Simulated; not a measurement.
# Ta2O5, PBEsol: a self-consistent calculation at fixed positions

Program: an electronic-structure code (development build), plane waves with its own PAW datasets. The cell is strained, with displaced atoms. It was generated, and needn't be a real material.

## Input

Lengths are in Å, energies in eV and positions fractional. Keys for the starting density, mixing and convergence are left out.

```yaml
crystal:
  lattice:
    - [2.66964627, 2.38998394, -0.04033214]
    - [2.61625394, -2.33061393, -0.02270611]
    - [1.91654235, 0.04163004, -5.62583013]
  atoms:
    - { symbol: Ta, position: [0.2469047, 0.24278574, 0.72346455] }
    - { symbol: Ta, position: [0.77710348, 0.77187869, 0.27302546] }
    - { symbol: O, position: [0.33560548, 0.03050074, 0.04270998] }
    - { symbol: O, position: [0.97837104, 0.65085481, 0.9352542] }
    - { symbol: O, position: [0.77731143, 0.41528051, 0.65968337] }
    - { symbol: O, position: [0.58174486, 0.2175444, 0.30062707] }
    - { symbol: O, position: [0.2036303, 0.80840255, 0.49383255] }
kpoints:
  mp_grid: { grid: [5, 5, 3], shift: [0.5, 0.5, 0.0] }
magnetization:
  spin_polarized: false
scf:
  occupations: { method: cold, width: 0.0936 }
  lower_state_search: "off"
hamiltonian:
  pseudopotentials: { kind: paw }
  xc: pbesol
basis:
  ecutwfc: 420
```

## Result

- Free energy: -22418.2238 eV per cell, -3202.6034 eV per atom (its zero depends on the PAW datasets)
- Energy extrapolated to zero smearing: -22418.2238 eV per cell
- Valence electrons: 56
- k-points at the start of the run: 38
- Spin: not polarised

Electrons near each atom are the smooth valence density's integral over a sphere (radii in Å: Ta 1.40, O 0.95). The spheres may overlap, only waves up to 11 Å⁻¹ are summed, and the values aren't ionic charges.

| Atom | Electrons |
|---|---|
| Ta 1 | 11.89 |
| Ta 2 | 12.10 |
| O 3 | 5.72 |
| O 4 | 5.69 |
| O 5 | 5.90 |
| O 6 | 6.01 |
| O 7 | 5.77 |

Long-wave Fourier components of the smooth valence density, as its integral over the cell times exp(-iG·r), in electrons:

| h k l | d, Å | Re | Im |
|---|---|---|---|
| 0 0 1 | 5.603 | -2.83 | -0.09 |
| 1 0 0 | 3.459 | 1.72 | -1.09 |
| 0 1 0 | 3.394 | 1.77 | 0.28 |
| 1 0 1 | 3.315 | 12.0 | 4.10 |
| 0 1 1 | 3.240 | 11.6 | -6.21 |
| 0 0 2 | 2.801 | -5.58 | -0.30 |
| 1 0 -1 | 2.674 | -7.10 | -7.06 |
| 0 1 -1 | 2.654 | -5.78 | 7.43 |
| 1 1 1 | 2.624 | -1.95 | 0.01 |
| 1 1 0 | 2.491 | -8.63 | 0.92 |
| 1 0 2 | 2.483 | 0.90 | -8.11 |
| 0 1 2 | 2.443 | -2.65 | 9.21 |
| 1 -1 0 | 2.360 | -1.34 | -14.9 |
| 1 1 2 | 2.276 | -2.07 | -3.73 |

This state isn't known to be the ground state.
